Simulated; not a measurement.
# Cu2ZnSnS4, PBE: a self-consistent calculation at fixed positions

Program: an electronic-structure code (development build), plane waves with its own PAW datasets. The cell is strained, with displaced atoms. It was generated, and needn't be a real material.

## Input

Lengths are in Å, energies in eV and positions fractional. Keys for the starting density, mixing and convergence are left out.

```yaml
crystal:
  lattice:
    - [-0.175757, 5.436967, 0.090285]
    - [5.799124, -0.175757, 0.04267]
    - [2.769088, 2.540476, -5.504706]
  atoms:
    - { symbol: Cu, position: [0.000731, 0.978092, 0.029222] }
    - { symbol: Cu, position: [0.738875, 0.245638, 0.511235] }
    - { symbol: Zn, position: [0.246055, 0.731888, 0.502209] }
    - { symbol: Sn, position: [0.508091, 0.509311, 0.991011] }
    - { symbol: S, position: [0.384983, 0.886722, 0.743857] }
    - { symbol: S, position: [0.112965, 0.119001, 0.24273] }
    - { symbol: S, position: [0.90221, 0.362206, 0.743647] }
    - { symbol: S, position: [0.654653, 0.628112, 0.259775] }
kpoints:
  mp_grid: { grid: [4, 4, 3], shift: [0.0, 0.5, 0.5] }
magnetization:
  spin_polarized: false
scf:
  occupations: { method: fermi_dirac, width: 0.0514 }
  lower_state_search: "off"
hamiltonian:
  pseudopotentials: { kind: paw }
  xc: pbe
basis:
  ecutwfc: 420
```

## Result

- Free energy: -26205.0276 eV per cell, -3275.6285 eV per atom (its zero depends on the PAW datasets)
- Energy extrapolated to zero smearing: -26205.0274 eV per cell
- Valence electrons: 88
- k-points at the start of the run: 24
- Spin: not polarised

Electrons near each atom are the smooth valence density's integral over a sphere (radii in Å: Cu 1.40, Zn 1.40, Sn 1.40, S 1.32). The spheres may overlap, only waves up to 11 Å⁻¹ are summed, and the values aren't ionic charges.

| Atom | Electrons |
|---|---|
| Cu 1 | 18.70 |
| Cu 2 | 18.53 |
| Zn 3 | 11.20 |
| Sn 4 | 12.19 |
| S 5 | 5.37 |
| S 6 | 5.40 |
| S 7 | 5.33 |
| S 8 | 5.38 |

Long-wave Fourier components of the smooth valence density, as its integral over the cell times exp(-iG·r), in electrons:

| h k l | d, Å | Re | Im |
|---|---|---|---|
| 0 0 1 | 5.568 | 0.22 | -1.16 |
| 0 1 0 | 5.172 | 5.86 | -4.21 |
| 0 1 1 | 5.103 | 8.78 | 6.06 |
| 1 0 0 | 4.944 | 6.31 | 7.63 |
| 1 0 1 | 4.815 | 7.09 | -10.9 |
| 1 -1 0 | 4.090 | 0.23 | -1.64 |
| 1 1 1 | 3.841 | 0.36 | -3.08 |
| 1 -1 -1 | 3.318 | 49.1 | 13.4 |
| 1 -1 1 | 3.275 | 45.9 | -17.6 |
| 1 1 0 | 3.214 | 45.9 | -7.89 |
| 0 1 -1 | 3.149 | 5.27 | 11.6 |
| 1 0 -1 | 3.113 | 7.54 | -2.45 |
| 1 1 2 | 3.111 | 46.5 | 7.77 |
| 0 1 2 | 3.102 | 2.88 | -10.3 |

This state isn't known to be the ground state.
